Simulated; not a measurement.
# PbF6Ti, r2SCAN: a self-consistent calculation at fixed positions

Program: an electronic-structure code (development build), plane waves with its own PAW datasets. The cell is a known structure type with other elements put in, at an estimated volume. It was generated, and needn't be a real material.

## Input

Lengths are in Å, energies in eV and positions fractional. Keys for the starting density, mixing and convergence are left out.

```yaml
crystal:
  lattice:
    - [2.6183736, 4.53515354, 0.0]
    - [-2.6183736, 4.53515354, 0.0]
    - [0.0, -3.02343234, 4.74088478]
  atoms:
    - { symbol: Pb, position: [0.5, 0.5, 0.5] }
    - { symbol: F, position: [0.239, 0.619, 0.76] }
    - { symbol: F, position: [0.902, 0.239, 0.76] }
    - { symbol: F, position: [0.619, 0.902, 0.76] }
    - { symbol: F, position: [0.761, 0.381, 0.24] }
    - { symbol: F, position: [0.098, 0.761, 0.24] }
    - { symbol: F, position: [0.381, 0.098, 0.24] }
    - { symbol: Ti, position: [0.0, 0.0, 0.0] }
kpoints:
  mp_grid: { grid: [4, 4, 4], shift: [0.0, 0.0, 0.5] }
magnetization:
  spin_polarized: false
scf:
  occupations: { method: fermi_dirac }
hamiltonian:
  pseudopotentials: { kind: paw }
  xc: r2scan
basis:
  ecutwfc: 500
```

## Result

- Free energy: -19289.4978 eV per cell, -2411.1872 eV per atom (its zero depends on the PAW datasets)
- Energy extrapolated to zero smearing: -19289.4808 eV per cell
- Valence electrons: 68
- k-points at the start of the run: 12
- Spin: not polarised

Electrons near each atom are the smooth valence density's integral over a sphere (radii in Å: Pb 1.40, F 0.96, Ti 1.40). The spheres may overlap, only waves up to 11 Å⁻¹ are summed, and the values aren't ionic charges.

| Atom | Electrons |
|---|---|
| Pb 1 | 12.26 |
| F 2 | 6.76 |
| F 3 | 6.76 |
| F 4 | 6.76 |
| F 5 | 6.76 |
| F 6 | 6.76 |
| F 7 | 6.76 |
| Ti 8 | 11.29 |

Long-wave Fourier components of the smooth valence density, as its integral over the cell times exp(-iG·r), in electrons:

| h k l | d, Å | Re | Im |
|---|---|---|---|
| 0 0 1 | 4.741 | 1.21 | 0.00 |
| 0 1 0 | 4.321 | 0.81 | 0.00 |
| 1 1 -1 | 4.321 | 0.81 | 0.00 |
| 1 0 0 | 4.321 | 0.81 | 0.00 |
| 0 1 -1 | 3.824 | 20.6 | 0.00 |
| 1 0 -1 | 3.824 | 20.6 | 0.00 |
| 1 1 0 | 3.824 | 20.6 | 0.00 |
| 1 1 -2 | 2.798 | 11.0 | 0.00 |
| 0 1 1 | 2.798 | 11.0 | 0.00 |
| 1 0 1 | 2.798 | 11.0 | 0.00 |
| 1 2 -1 | 2.618 | -1.89 | 0.00 |
| 1 -1 0 | 2.618 | -1.89 | 0.00 |
| 2 1 -1 | 2.618 | -1.89 | 0.00 |
| 0 1 -2 | 2.410 | -1.12 | 0.00 |

This state isn't known to be the ground state.
